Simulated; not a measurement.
# C2OH6, PBE: a self-consistent calculation at fixed positions

Program: an electronic-structure code (development build), plane waves with its own PAW datasets. The system is an isolated atom, molecule or cluster in a periodic box.

## Input

Lengths are in Å, energies in eV and positions fractional. Keys for the starting density, mixing and convergence are left out.

```yaml
crystal:
  lattice:
    - [12.330216, 0.0, 0.0]
    - [0.0, 12.357429, 0.0]
    - [0.0, 0.0, 14.673711]
  atoms:
    - { symbol: C, position: [0.507733418, 0.513768483, 0.427166947] }
    - { symbol: O, position: [0.430126216, 0.52182309, 0.499824837] }
    - { symbol: C, position: [0.496483436, 0.499534489, 0.587692372] }
    - { symbol: H, position: [0.569873784, 0.570820985, 0.433056819] }
    - { symbol: H, position: [0.543643931, 0.430535952, 0.424533597] }
    - { symbol: H, position: [0.465582736, 0.528504153, 0.361432038] }
    - { symbol: H, position: [0.441121973, 0.507852162, 0.638567962] }
    - { symbol: H, position: [0.56119571, 0.56236605, 0.585389691] }
    - { symbol: H, position: [0.526432184, 0.429179015, 0.58402949] }
kpoints:
  mp_grid: { grid: [1, 1, 1], shift: [0.0, 0.0, 0.0] }
magnetization:
  spin_polarized: false
scf:
  occupations: { method: fermi_dirac, width: 0.0873 }
  lower_state_search: "off"
hamiltonian:
  pseudopotentials: { kind: paw }
  xc: pbe
basis:
  ecutwfc: 420
```

## Result

- Free energy: -1163.8225 eV per cell, -129.3136 eV per atom (its zero depends on the PAW datasets)
- Energy extrapolated to zero smearing: -1163.8225 eV per cell
- Valence electrons: 20
- k-points at the start of the run: 1
- Spin: not polarised

Electrons near each atom are the smooth valence density's integral over a sphere (radii in Å: C 1.06, O 0.95, H 0.66). The spheres may overlap, only waves up to 11 Å⁻¹ are summed, and the values aren't ionic charges.

| Atom | Electrons |
|---|---|
| C 1 | 4.73 |
| O 2 | 5.81 |
| C 3 | 4.72 |
| H 4 | 0.95 |
| H 5 | 0.85 |
| H 6 | 0.86 |
| H 7 | 0.97 |
| H 8 | 0.85 |
| H 9 | 1.09 |

Long-wave Fourier components of the smooth valence density, as its integral over the cell times exp(-iG·r), in electrons:

| h k l | d, Å | Re | Im |
|---|---|---|---|
| 0 0 1 | 14.674 | -17.5 | 0.43 |
| 0 1 0 | 12.357 | -19.0 | 1.34 |
| 1 0 0 | 12.330 | -18.6 | -1.89 |
| 0 1 1 | 9.452 | 16.9 | -1.66 |
| 0 1 -1 | 9.452 | 16.5 | -0.80 |
| 1 0 1 | 9.440 | 16.5 | 1.43 |
| 1 0 -1 | 9.440 | 16.0 | 2.23 |
| 1 1 0 | 8.728 | 17.9 | 0.74 |
| 1 -1 0 | 8.728 | 17.4 | 3.10 |
| 1 1 1 | 7.502 | -16.2 | -0.38 |
| 1 1 -1 | 7.502 | -15.2 | -1.15 |
| 1 -1 1 | 7.502 | -15.2 | -2.50 |
| 1 -1 -1 | 7.502 | -15.2 | -3.34 |
| 0 0 2 | 7.337 | 11.4 | -0.48 |

This state isn't known to be the ground state.
